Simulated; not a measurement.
# O2PtRb2, a composed functional: a self-consistent calculation at fixed positions

Program: an electronic-structure code (development build), plane waves with its own PAW datasets. The cell is a known structure type with other elements put in, at an estimated volume. It was generated, and needn't be a real material.

## Input

Lengths are in Å, energies in eV and positions fractional. Keys for the starting density, mixing and convergence are left out.

```yaml
crystal:
  lattice:
    - [5.439649, 0.0, 0.0]
    - [-2.719825, 4.710877, 0.0]
    - [0.0, 0.0, 5.293445]
  atoms:
    - { symbol: O, position: [0.0, 0.0, 0.3794] }
    - { symbol: O, position: [0.0, 0.0, 0.6206] }
    - { symbol: Pt, position: [0.0, 0.0, 0.0] }
    - { symbol: Rb, position: [0.3333, 0.6667, 0.2758] }
    - { symbol: Rb, position: [0.6667, 0.3333, 0.7242] }
kpoints:
  mp_grid: { grid: [2, 2, 2], shift: [0, 0, 0] }
magnetization:
  spin_polarized: false
scf:
  occupations: { method: fermi_dirac }
hamiltonian:
  pseudopotentials: { kind: paw }
  xc:
    exchange: hjs_pbesol
    correlation: pbesol
    exx: { coeff: 0.242, omega: 0.278 }
basis:
  ecutwfc: 420
```

## Result

The hybrid ran on the mesh above. Its free energy and density were then corrected to a 4×4×4 mesh, by adding the change that a PBEsol run showed between the two meshes.

- Free energy: -20005.3068 eV per cell, -4001.0614 eV per atom (its zero depends on the PAW datasets)
- Valence electrons: 48
- k-points at the start of the run: 6
- Spin: not polarised

Electrons near each atom are the smooth valence density's integral over a sphere (radii in Å: O 0.95, Pt 1.40, Rb 1.40). The spheres may overlap, only waves up to 11 Å⁻¹ are summed, and the values aren't ionic charges.

| Atom | Electrons |
|---|---|
| O 1 | 6.01 |
| O 2 | 6.01 |
| Pt 3 | 17.08 |
| Rb 4 | 7.46 |
| Rb 5 | 7.46 |

Long-wave Fourier components of the smooth valence density, as its integral over the cell times exp(-iG·r), in electrons:

| h k l | d, Å | Re | Im |
|---|---|---|---|
| 0 0 1 | 5.293 | 5.40 | 0.00 |
| 0 1 0 | 4.711 | 19.1 | 0.00 |
| 1 0 0 | 4.711 | 19.1 | 0.00 |
| 1 -1 0 | 4.711 | 19.1 | 0.00 |
| 0 1 1 | 3.519 | 14.9 | 0.00 |
| 0 1 -1 | 3.519 | -2.24 | 0.00 |
| 1 0 1 | 3.519 | -2.24 | 0.00 |
| 1 0 -1 | 3.519 | 14.9 | 0.00 |
| 1 -1 1 | 3.519 | 14.9 | 0.00 |
| 1 -1 -1 | 3.519 | -2.23 | 0.00 |
| 1 1 0 | 2.720 | 25.1 | 0.00 |
| 1 -2 0 | 2.720 | 24.9 | 0.00 |
| 2 -1 0 | 2.720 | 24.9 | 0.00 |
| 0 0 2 | 2.647 | 3.30 | 0.00 |

This state isn't known to be the ground state.
